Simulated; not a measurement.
# O8Ta2Ga2, r2SCAN with spin-orbit coupling: a self-consistent calculation at fixed positions

Program: an electronic-structure code (development build), plane waves with its own PAW datasets. The cell is a known structure type with other elements put in, then strained and with its atoms displaced. It was generated, and needn't be a real material.

## Input

Lengths are in Å, energies in eV and positions fractional. Keys for the starting density, mixing and convergence are left out.

```yaml
crystal:
  lattice:
    - [4.718706, 0.0159, 0.005548]
    - [0.01901, 5.626342, -0.006764]
    - [-0.119377, -0.006461, 5.016859]
  atoms:
    - { symbol: O, position: [0.22063, 0.125655, 0.595109] }
    - { symbol: O, position: [0.778562, 0.124707, 0.909226] }
    - { symbol: O, position: [0.738043, 0.899114, 0.395865] }
    - { symbol: O, position: [0.242274, 0.883462, 0.061644] }
    - { symbol: O, position: [0.281129, 0.377267, 0.057952] }
    - { symbol: O, position: [0.719436, 0.398068, 0.422562] }
    - { symbol: O, position: [0.736196, 0.624327, 0.917136] }
    - { symbol: O, position: [0.276717, 0.602323, 0.546566] }
    - { symbol: Ta, position: [0.508378, 0.681184, 0.247943] }
    - { symbol: Ta, position: [0.488309, 0.334096, 0.738871] }
    - { symbol: Ga, position: [0.026357, 0.171341, 0.27011] }
    - { symbol: Ga, position: [0.033187, 0.841511, 0.755598] }
kpoints:
  mp_grid: { grid: [4, 3, 4], shift: [0.0, 0.5, 0.0] }
magnetization:
  noncollinear: true
  spin_orbit: true
scf:
  occupations: { method: fermi_dirac }
hamiltonian:
  pseudopotentials: { kind: paw_fr }
  xc: r2scan
basis:
  ecutwfc: 500
```

## Result

- Free energy: -31974.8084 eV per cell, -2664.5674 eV per atom (its zero depends on the PAW datasets)
- Energy extrapolated to zero smearing: -31974.8084 eV per cell
- Valence electrons: 100
- k-points at the start of the run: 26
- Spin: spinor wavefunctions, with every site's spin moment under 0.01 μB

Electrons near each atom are the smooth valence density's integral over a sphere (radii in Å: O 0.95, Ta 1.40, Ga 1.40). The spheres may overlap, only waves up to 11 Å⁻¹ are summed, and the values aren't ionic charges.

| Atom | Electrons |
|---|---|
| O 1 | 5.89 |
| O 2 | 5.73 |
| O 3 | 5.83 |
| O 4 | 5.86 |
| O 5 | 5.83 |
| O 6 | 5.83 |
| O 7 | 5.77 |
| O 8 | 5.87 |
| Ta 9 | 12.13 |
| Ta 10 | 11.96 |
| Ga 11 | 12.35 |
| Ga 12 | 12.52 |

Long-wave Fourier components of the smooth valence density, as its integral over the cell times exp(-iG·r), in electrons:

| h k l | d, Å | Re | Im |
|---|---|---|---|
| 0 1 0 | 5.626 | 1.70 | -0.84 |
| 0 0 1 | 5.017 | -0.79 | 0.50 |
| 1 0 0 | 4.717 | 0.92 | -3.97 |
| 0 1 -1 | 3.749 | 2.32 | 1.89 |
| 0 1 1 | 3.740 | -0.01 | 2.57 |
| 1 1 0 | 3.627 | 19.1 | -3.16 |
| 1 -1 0 | 3.603 | 21.5 | 0.30 |
| 1 0 -1 | 3.476 | -1.61 | -1.59 |
| 1 0 1 | 3.399 | 2.45 | 1.41 |
| 1 1 -1 | 2.966 | 23.1 | -3.17 |
| 1 -1 -1 | 2.949 | -26.0 | -1.61 |
| 1 1 1 | 2.913 | -24.1 | 4.42 |
| 1 -1 1 | 2.905 | 24.8 | -2.72 |
| 0 2 0 | 2.813 | -10.8 | 1.12 |

This state isn't known to be the ground state.
